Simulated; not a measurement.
# SiSb6Fe2, PBE: a self-consistent calculation at fixed positions

Program: an electronic-structure code (development build), plane waves with its own PAW datasets. The cell is a known structure type with other elements put in, at an estimated volume. It was generated, and needn't be a real material.

## Input

Lengths are in Å, energies in eV and positions fractional. Keys for the starting density, mixing and convergence are left out.

```yaml
crystal:
  lattice:
    - [7.554685, 0.0, 0.0]
    - [-3.777343, 6.542554, 0.0]
    - [0.0, 0.0, 6.256224]
  atoms:
    - { symbol: Si, position: [0.0, 0.0, 0.0] }
    - { symbol: Sb, position: [0.136, 0.864, 0.2] }
    - { symbol: Sb, position: [0.136, 0.272, 0.2] }
    - { symbol: Sb, position: [0.728, 0.864, 0.2] }
    - { symbol: Sb, position: [0.864, 0.136, 0.8] }
    - { symbol: Sb, position: [0.272, 0.136, 0.8] }
    - { symbol: Sb, position: [0.864, 0.728, 0.8] }
    - { symbol: Fe, position: [0.33333, 0.66667, 0.25] }
    - { symbol: Fe, position: [0.66667, 0.33333, 0.75] }
kpoints:
  mp_grid: { grid: [3, 3, 3], shift: [0.0, 0.0, 0.5] }
magnetization:
  spin_polarized: false
scf:
  occupations: { method: fermi_dirac }
  lower_state_search: "off"
hamiltonian:
  pseudopotentials: { kind: paw }
  xc: pbe
basis:
  ecutwfc: 420
```

## Result

- Free energy: -48484.9002 eV per cell, -5387.2111 eV per atom (its zero depends on the PAW datasets)
- Energy extrapolated to zero smearing: -48484.6164 eV per cell
- Valence electrons: 126
- k-points at the start of the run: 7
- Spin: not polarised

Electrons near each atom are the smooth valence density's integral over a sphere (radii in Å: Si 1.40, Sb 1.40, Fe 1.40). The spheres may overlap, only waves up to 11 Å⁻¹ are summed, and the values aren't ionic charges.

| Atom | Electrons |
|---|---|
| Si 1 | 5.91 |
| Sb 2 | 13.35 |
| Sb 3 | 13.35 |
| Sb 4 | 13.35 |
| Sb 5 | 13.35 |
| Sb 6 | 13.35 |
| Sb 7 | 13.35 |
| Fe 8 | 15.30 |
| Fe 9 | 15.30 |

Long-wave Fourier components of the smooth valence density, as its integral over the cell times exp(-iG·r), in electrons:

| h k l | d, Å | Re | Im |
|---|---|---|---|
| 0 1 0 | 6.543 | 19.1 | 0.00 |
| 1 0 0 | 6.543 | 19.1 | 0.00 |
| 1 -1 0 | 6.543 | 19.1 | 0.00 |
| 0 0 1 | 6.256 | 27.1 | 0.00 |
| 0 1 1 | 4.522 | 45.6 | 0.00 |
| 0 1 -1 | 4.522 | -24.2 | 0.00 |
| 1 0 1 | 4.522 | -24.2 | 0.00 |
| 1 0 -1 | 4.522 | 45.6 | 0.00 |
| 1 -1 1 | 4.522 | 45.6 | 0.00 |
| 1 -1 -1 | 4.522 | -24.2 | 0.00 |
| 2 -1 0 | 3.777 | 13.4 | 0.00 |
| 1 -2 0 | 3.777 | 13.4 | 0.00 |
| 1 1 0 | 3.777 | 13.4 | 0.00 |
| 0 2 0 | 3.271 | -33.6 | 0.00 |

This state isn't known to be the ground state.
